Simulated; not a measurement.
# Lu2S4Na2, PBE: a self-consistent calculation at fixed positions

Program: an electronic-structure code (development build), plane waves with its own PAW datasets. The cell is disordered. It was generated, and needn't be a real material.

## Input

Lengths are in Å, energies in eV and positions fractional. Keys for the starting density, mixing and convergence are left out.

```yaml
crystal:
  lattice:
    - [5.849771, -1.281147, -0.415398]
    - [-0.3034, 5.654695, 0.365208]
    - [-0.160232, 0.010456, 5.606568]
  atoms:
    - { symbol: Lu, position: [0.965502, 0.599666, 0.322892] }
    - { symbol: Lu, position: [0.643388, 0.008795, 0.340369] }
    - { symbol: S, position: [0.410495, 0.360125, 0.123514] }
    - { symbol: S, position: [0.376474, 0.289128, 0.538936] }
    - { symbol: S, position: [0.154755, 0.858289, 0.750553] }
    - { symbol: S, position: [0.550893, 0.060355, 0.830496] }
    - { symbol: Na, position: [0.693631, 0.639828, 0.798233] }
    - { symbol: Na, position: [0.017732, 0.272167, 0.813943] }
kpoints:
  mp_grid: { grid: [3, 4, 3], shift: [0.5, 0.0, 0.5] }
magnetization:
  spin_polarized: false
scf:
  occupations: { method: cold, width: 0.0402 }
  lower_state_search: "off"
hamiltonian:
  pseudopotentials: { kind: paw }
  xc: pbe
basis:
  ecutwfc: 420
```

## Result

- Free energy: -36047.1922 eV per cell, -4505.8990 eV per atom (its zero depends on the PAW datasets)
- Energy extrapolated to zero smearing: -36047.1923 eV per cell
- Valence electrons: 92
- k-points at the start of the run: 19
- Spin: not polarised

Electrons near each atom are the smooth valence density's integral over a sphere (radii in Å: Lu 1.40, S 1.32, Na 1.40). The spheres may overlap, only waves up to 11 Å⁻¹ are summed, and the values aren't ionic charges.

| Atom | Electrons |
|---|---|
| Lu 1 | 22.68 |
| Lu 2 | 22.74 |
| S 3 | 5.23 |
| S 4 | 5.28 |
| S 5 | 5.25 |
| S 6 | 5.39 |
| Na 7 | 8.44 |
| Na 8 | 8.40 |

Long-wave Fourier components of the smooth valence density, as its integral over the cell times exp(-iG·r), in electrons:

| h k l | d, Å | Re | Im |
|---|---|---|---|
| 1 0 0 | 5.761 | 3.67 | 20.3 |
| 0 0 1 | 5.577 | -14.7 | -16.1 |
| 0 1 0 | 5.460 | 1.13 | 3.42 |
| 1 -1 0 | 4.620 | -18.2 | -2.66 |
| 1 0 -1 | 4.183 | -14.0 | -4.89 |
| 0 1 1 | 3.989 | 3.21 | -5.65 |
| 1 0 1 | 3.852 | 10.8 | -8.65 |
| 0 1 -1 | 3.820 | -11.9 | -3.78 |
| 1 -1 -1 | 3.752 | 14.0 | -20.9 |
| 1 1 0 | 3.525 | -33.3 | 17.8 |
| 1 -1 1 | 3.391 | 9.70 | 23.7 |
| 1 1 -1 | 3.010 | -18.1 | -32.4 |
| 1 1 1 | 2.950 | 40.0 | 3.76 |
| 2 -1 0 | 2.882 | -15.2 | -20.7 |

This state isn't known to be the ground state.
